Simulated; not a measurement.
# Te4Os2Sc12, PBEsol: a self-consistent calculation at fixed positions

Program: an electronic-structure code (development build), plane waves with its own PAW datasets. The cell is strained, with displaced atoms. It was generated, and needn't be a real material.

## Input

Lengths are in Å, energies in eV and positions fractional. Keys for the starting density, mixing and convergence are left out.

```yaml
crystal:
  lattice:
    - [7.439588, -0.088529, 0.002417]
    - [-3.795238, 6.474013, 3.752529]
    - [0.002449, -0.0569, 7.60474]
  atoms:
    - { symbol: Te, position: [0.339891, 0.65391, 0.170097] }
    - { symbol: Te, position: [0.347127, 0.683158, 0.646285] }
    - { symbol: Te, position: [0.678652, 0.335441, 0.333561] }
    - { symbol: Te, position: [0.71486, 0.339836, 0.823521] }
    - { symbol: Os, position: [0.997609, 0.976484, 0.276072] }
    - { symbol: Os, position: [0.010544, 0.989641, 0.751811] }
    - { symbol: Sc, position: [0.585458, 0.957291, 0.230508] }
    - { symbol: Sc, position: [0.58615, 0.999931, 0.758954] }
    - { symbol: Sc, position: [0.376404, 0.383998, 0.047069] }
    - { symbol: Sc, position: [0.390628, 0.397909, 0.528105] }
    - { symbol: Sc, position: [0.994073, 0.594493, 0.463984] }
    - { symbol: Sc, position: [0.02046, 0.625265, 0.910669] }
    - { symbol: Sc, position: [0.235725, 0.989448, 0.009589] }
    - { symbol: Sc, position: [0.256846, 0.000673, 0.497026] }
    - { symbol: Sc, position: [0.77444, 0.736364, 0.125438] }
    - { symbol: Sc, position: [0.767661, 0.726523, 0.640599] }
    - { symbol: Sc, position: [0.974357, 0.209743, 0.379027] }
    - { symbol: Sc, position: [0.009151, 0.23794, 0.870398] }
kpoints:
  mp_grid: { grid: [3, 3, 3], shift: [0.5, 0.0, 0.5] }
magnetization:
  spin_polarized: false
scf:
  occupations: { method: fermi_dirac, width: 0.0351 }
  lower_state_search: "off"
hamiltonian:
  pseudopotentials: { kind: paw }
  xc: pbesol
basis:
  ecutwfc: 420
```

## Result

- Free energy: -75455.6169 eV per cell, -4191.9787 eV per atom (its zero depends on the PAW datasets)
- Energy extrapolated to zero smearing: -75455.5834 eV per cell
- Valence electrons: 228
- k-points at the start of the run: 14
- Spin: not polarised

Electrons near each atom are the smooth valence density's integral over a sphere (radii in Å: Te 1.40, Os 1.40, Sc 1.40). The spheres may overlap, only waves up to 11 Å⁻¹ are summed, and the values aren't ionic charges.

| Atom | Electrons |
|---|---|
| Te 1 | 14.40 |
| Te 2 | 14.38 |
| Te 3 | 14.37 |
| Te 4 | 14.45 |
| Os 5 | 15.08 |
| Os 6 | 15.05 |
| Sc 7 | 9.69 |
| Sc 8 | 9.61 |
| Sc 9 | 9.57 |
| Sc 10 | 9.61 |
| Sc 11 | 9.75 |
| Sc 12 | 9.73 |
| Sc 13 | 9.83 |
| Sc 14 | 9.94 |
| Sc 15 | 9.86 |
| Sc 16 | 9.92 |
| Sc 17 | 9.83 |
| Sc 18 | 9.82 |

Long-wave Fourier components of the smooth valence density, as its integral over the cell times exp(-iG·r), in electrons:

| h k l | d, Å | Re | Im |
|---|---|---|---|
| 0 0 1 | 6.596 | -4.21 | 1.62 |
| 1 -1 0 | 6.513 | 7.37 | -4.05 |
| 0 1 1 | 6.510 | 1.77 | -0.70 |
| 0 1 0 | 6.456 | 9.23 | 6.87 |
| 1 0 0 | 6.380 | 14.1 | -0.69 |
| 1 0 1 | 5.318 | -1.38 | 5.58 |
| 1 -1 -1 | 5.316 | -3.19 | 8.48 |
| 1 -1 1 | 4.161 | 3.14 | -4.29 |
| 1 -2 -1 | 4.117 | -4.91 | 1.00 |
| 1 0 -1 | 4.091 | 1.46 | -6.14 |
| 1 1 1 | 4.051 | -1.44 | -1.56 |
| 0 1 2 | 3.802 | 23.9 | -0.48 |
| 0 1 -1 | 3.770 | 0.56 | 0.74 |
| 1 -2 0 | 3.764 | 26.5 | -0.18 |

This state isn't known to be the ground state.
